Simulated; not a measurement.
# Cu2P4Ho, PBE: a self-consistent calculation at fixed positions

Program: an electronic-structure code (development build), plane waves with its own PAW datasets. The cell is a crystal's, with a point defect. It was generated, and needn't be a real material.

## Input

Lengths are in Å, energies in eV and positions fractional. Keys for the starting density, mixing and convergence are left out.

```yaml
crystal:
  lattice:
    - [2.658025, 2.672787, 0.009921]
    - [2.655089, -2.669869, 0.0015]
    - [-0.020889, -0.01531, -9.745969]
  atoms:
    - { symbol: Cu, position: [0.260548, 0.25715, 0.504895] }
    - { symbol: Cu, position: [0.84524, 0.784441, 0.498113] }
    - { symbol: P, position: [0.249963, 0.282593, 0.992627] }
    - { symbol: P, position: [0.732133, 0.764236, 0.990819] }
    - { symbol: Ho, position: [0.785326, 0.250529, 0.217897] }
    - { symbol: P, position: [0.317373, 0.720572, 0.328449] }
    - { symbol: P, position: [0.799516, 0.297505, 0.66593] }
kpoints:
  mp_grid: { grid: [5, 5, 2], shift: [0.0, 0.5, 0.5] }
magnetization:
  spin_polarized: true
scf:
  occupations: { method: methfessel_paxton, width: 0.0316 }
hamiltonian:
  pseudopotentials: { kind: paw }
  xc: pbe
basis:
  ecutwfc: 420
```

## Result

- Free energy: -27592.9913 eV per cell, -3941.8559 eV per atom (its zero depends on the PAW datasets)
- Energy extrapolated to zero smearing: -27592.9912 eV per cell
- Valence electrons: 79
- k-points at the start of the run: 25
- Spin: collinear
- Total spin moment of the cell: about 3.8 μB

Electrons near each atom are the smooth valence density's integral over a sphere (radii in Å: Cu 1.40, P 1.39, Ho 1.40). The spheres may overlap, only waves up to 11 Å⁻¹ are summed, and the values aren't ionic charges. The spin moments are the program's own, from other spheres that don't overlap.

| Atom | Electrons | Spin moment, μB |
|---|---|---|
| Cu 1 | 18.65 | -0.01 |
| Cu 2 | 18.63 | -0.01 |
| P 3 | 4.23 | 0.02 |
| P 4 | 4.23 | 0.00 |
| Ho 5 | 18.91 | 3.76 |
| P 6 | 4.62 | 0.00 |
| P 7 | 4.16 | -0.01 |

Long-wave Fourier components of the smooth valence density, as its integral over the cell times exp(-iG·r), in electrons:

| h k l | d, Å | Re | Im |
|---|---|---|---|
| 0 0 1 | 9.746 | -28.2 | -18.7 |
| 0 0 2 | 4.873 | 21.1 | -6.80 |
| 1 0 0 | 3.769 | 10.7 | 12.3 |
| 0 1 0 | 3.765 | 1.10 | -15.5 |
| 1 0 -1 | 3.522 | -18.2 | 7.33 |
| 0 1 -1 | 3.513 | 7.61 | -2.41 |
| 0 1 1 | 3.511 | -12.3 | -2.78 |
| 1 0 1 | 3.509 | 3.78 | 3.59 |
| 0 0 3 | 3.249 | -30.2 | 13.3 |
| 1 0 -2 | 2.989 | -2.10 | -12.4 |
| 0 1 -2 | 2.981 | 12.1 | 11.5 |
| 0 1 2 | 2.978 | -6.59 | 12.1 |
| 1 0 2 | 2.974 | 11.1 | -16.3 |
| 1 -1 0 | 2.671 | 14.6 | -1.41 |

This state isn't known to be the ground state. An open f shell has many self-consistent states, and a run often ends in a higher one.
